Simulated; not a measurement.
# I2Sb2Se4Ir2, r2SCAN +U: a self-consistent calculation at fixed positions

Program: an electronic-structure code (development build), plane waves with its own PAW datasets. The cell is a known structure type with other elements put in, then strained and with its atoms displaced. It was generated, and needn't be a real material.

## Input

Lengths are in Å, energies in eV and positions fractional. Keys for the starting density, mixing and convergence are left out.

```yaml
crystal:
  lattice:
    - [0.00058, 3.995059, -0.033351]
    - [6.74919, -1.996572, -0.055018]
    - [0.335757, 0.083516, -10.190547]
  atoms:
    - { symbol: I, position: [0.402885, 0.696406, 0.920349] }
    - { symbol: I, position: [0.641638, 0.285348, 0.06552] }
    - { symbol: Sb, position: [0.292184, 0.612312, 0.309281] }
    - { symbol: Sb, position: [0.711651, 0.398627, 0.691911] }
    - { symbol: Se, position: [0.089868, 0.131565, 0.737131] }
    - { symbol: Se, position: [0.946621, 0.843671, 0.251836] }
    - { symbol: Se, position: [0.394674, 0.742259, 0.530026] }
    - { symbol: Se, position: [0.697527, 0.308492, 0.431405] }
    - { symbol: Ir, position: [0.037065, 0.006489, 0.524246] }
    - { symbol: Ir, position: [0.034539, 0.021742, 0.023363] }
kpoints:
  mp_grid: { grid: [5, 3, 2], shift: [0.0, 0.5, 0.5] }
magnetization:
  spin_polarized: false
scf:
  occupations: { method: fermi_dirac }
  lower_state_search: "off"
hamiltonian:
  pseudopotentials: { kind: paw }
  xc: r2scan
  hubbard:
    projectors: all-electron-ortho-atomic
    sites: [{ species: I, l: p, u_eff: 2.23 }]
basis:
  ecutwfc: 500
```

## Result

- Free energy: -73860.9546 eV per cell, -7386.0955 eV per atom (its zero depends on the PAW datasets)
- Energy extrapolated to zero smearing: -73860.8555 eV per cell
- Valence electrons: 162
- k-points at the start of the run: 15
- Spin: not polarised

Electrons near each atom are the smooth valence density's integral over a sphere (radii in Å: I 1.40, Sb 1.40, Se 1.40, Ir 1.40). The spheres may overlap, only waves up to 11 Å⁻¹ are summed, and the values aren't ionic charges.

| Atom | Electrons |
|---|---|
| I 1 | 15.07 |
| I 2 | 15.10 |
| Sb 3 | 13.14 |
| Sb 4 | 12.87 |
| Se 5 | 15.09 |
| Se 6 | 15.11 |
| Se 7 | 15.05 |
| Se 8 | 14.87 |
| Ir 9 | 15.72 |
| Ir 10 | 15.62 |

Eigenvalues of the Hubbard occupation matrices (for one spin):

- I 1 5p: 0.84 0.90 0.96
- I 2 5p: 0.77 0.82 0.96

Long-wave Fourier components of the smooth valence density, as its integral over the cell times exp(-iG·r), in electrons:

| h k l | d, Å | Re | Im |
|---|---|---|---|
| 0 0 1 | 10.185 | -11.7 | -2.18 |
| 0 1 0 | 6.744 | 13.3 | 0.00 |
| 0 1 1 | 5.739 | 20.2 | -1.46 |
| 0 1 -1 | 5.513 | -11.6 | -5.89 |
| 0 0 2 | 5.093 | 20.2 | -3.02 |
| 0 1 2 | 4.152 | -3.53 | -15.0 |
| 0 1 -2 | 3.982 | 29.2 | 11.3 |
| 1 -1 0 | 3.830 | 9.92 | -3.34 |
| 1 0 0 | 3.830 | 9.17 | -1.38 |
| 1 0 1 | 3.619 | 3.87 | -2.74 |
| 1 -1 1 | 3.590 | 0.77 | 6.17 |
| 1 -1 -1 | 3.581 | 15.0 | -6.30 |
| 1 0 -1 | 3.552 | -6.45 | 2.76 |
| 0 0 3 | 3.395 | 11.9 | -3.93 |

This state isn't known to be the ground state.
